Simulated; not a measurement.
# Gd3In3Au3, PBE: a self-consistent calculation at fixed positions

Program: an electronic-structure code (development build), plane waves with its own PAW datasets. The cell is disordered. It was generated, and needn't be a real material.

## Input

Lengths are in Å, energies in eV and positions fractional. Keys for the starting density, mixing and convergence are left out.

```yaml
crystal:
  lattice:
    - [5.92919, -0.086738, -0.599662]
    - [0.356708, 5.50901, -0.206798]
    - [-0.113377, 0.976681, 6.330083]
  atoms:
    - { symbol: Gd, position: [0.340513, 0.379348, 0.491433] }
    - { symbol: Gd, position: [0.568096, 0.085349, 0.138451] }
    - { symbol: Gd, position: [0.095352, 0.91997, 0.296611] }
    - { symbol: In, position: [0.135901, 0.137064, 0.852538] }
    - { symbol: In, position: [0.026491, 0.470378, 0.092367] }
    - { symbol: In, position: [0.516041, 0.625959, 0.92713] }
    - { symbol: Au, position: [0.762132, 0.069877, 0.613243] }
    - { symbol: Au, position: [0.100358, 0.705211, 0.734452] }
    - { symbol: Au, position: [0.786484, 0.56911, 0.469424] }
kpoints:
  mp_grid: { grid: [3, 4, 3], shift: [0.0, 0.0, 0.0] }
magnetization:
  spin_polarized: false
scf:
  occupations: { method: fermi_dirac }
  lower_state_search: "off"
hamiltonian:
  pseudopotentials: { kind: paw }
  xc: pbe
basis:
  ecutwfc: 420
```

## Result

- Free energy: -84217.4689 eV per cell, -9357.4965 eV per atom (its zero depends on the PAW datasets)
- Energy extrapolated to zero smearing: -84216.2632 eV per cell
- Valence electrons: 150
- k-points at the start of the run: 19
- Spin: not polarised

Electrons near each atom are the smooth valence density's integral over a sphere (radii in Å: Gd 1.40, In 1.40, Au 1.40). The spheres may overlap, only waves up to 11 Å⁻¹ are summed, and the values aren't ionic charges.

| Atom | Electrons |
|---|---|
| Gd 1 | 16.01 |
| Gd 2 | 15.95 |
| Gd 3 | 16.05 |
| In 4 | 11.80 |
| In 5 | 11.73 |
| In 6 | 11.51 |
| Au 7 | 17.91 |
| Au 8 | 18.18 |
| Au 9 | 17.90 |

Long-wave Fourier components of the smooth valence density, as its integral over the cell times exp(-iG·r), in electrons:

| h k l | d, Å | Re | Im |
|---|---|---|---|
| 0 0 1 | 6.313 | -14.8 | 4.80 |
| 1 0 0 | 5.904 | 16.1 | -1.18 |
| 0 1 0 | 5.476 | -0.69 | 2.37 |
| 1 0 -1 | 4.613 | -8.98 | -19.6 |
| 0 1 1 | 4.410 | 0.41 | -4.61 |
| 1 1 0 | 4.158 | 1.33 | 20.4 |
| 1 0 1 | 4.064 | -3.18 | -5.71 |
| 0 1 -1 | 3.909 | 12.9 | 5.08 |
| 1 -1 0 | 3.885 | -0.23 | -9.80 |
| 1 -1 -1 | 3.591 | -0.01 | 7.59 |
| 1 1 1 | 3.478 | -11.2 | -5.54 |
| 1 1 -1 | 3.468 | -0.70 | -26.2 |
| 0 0 2 | 3.157 | 6.79 | -6.91 |
| 1 -1 1 | 3.084 | -25.9 | 12.7 |

This state isn't known to be the ground state.
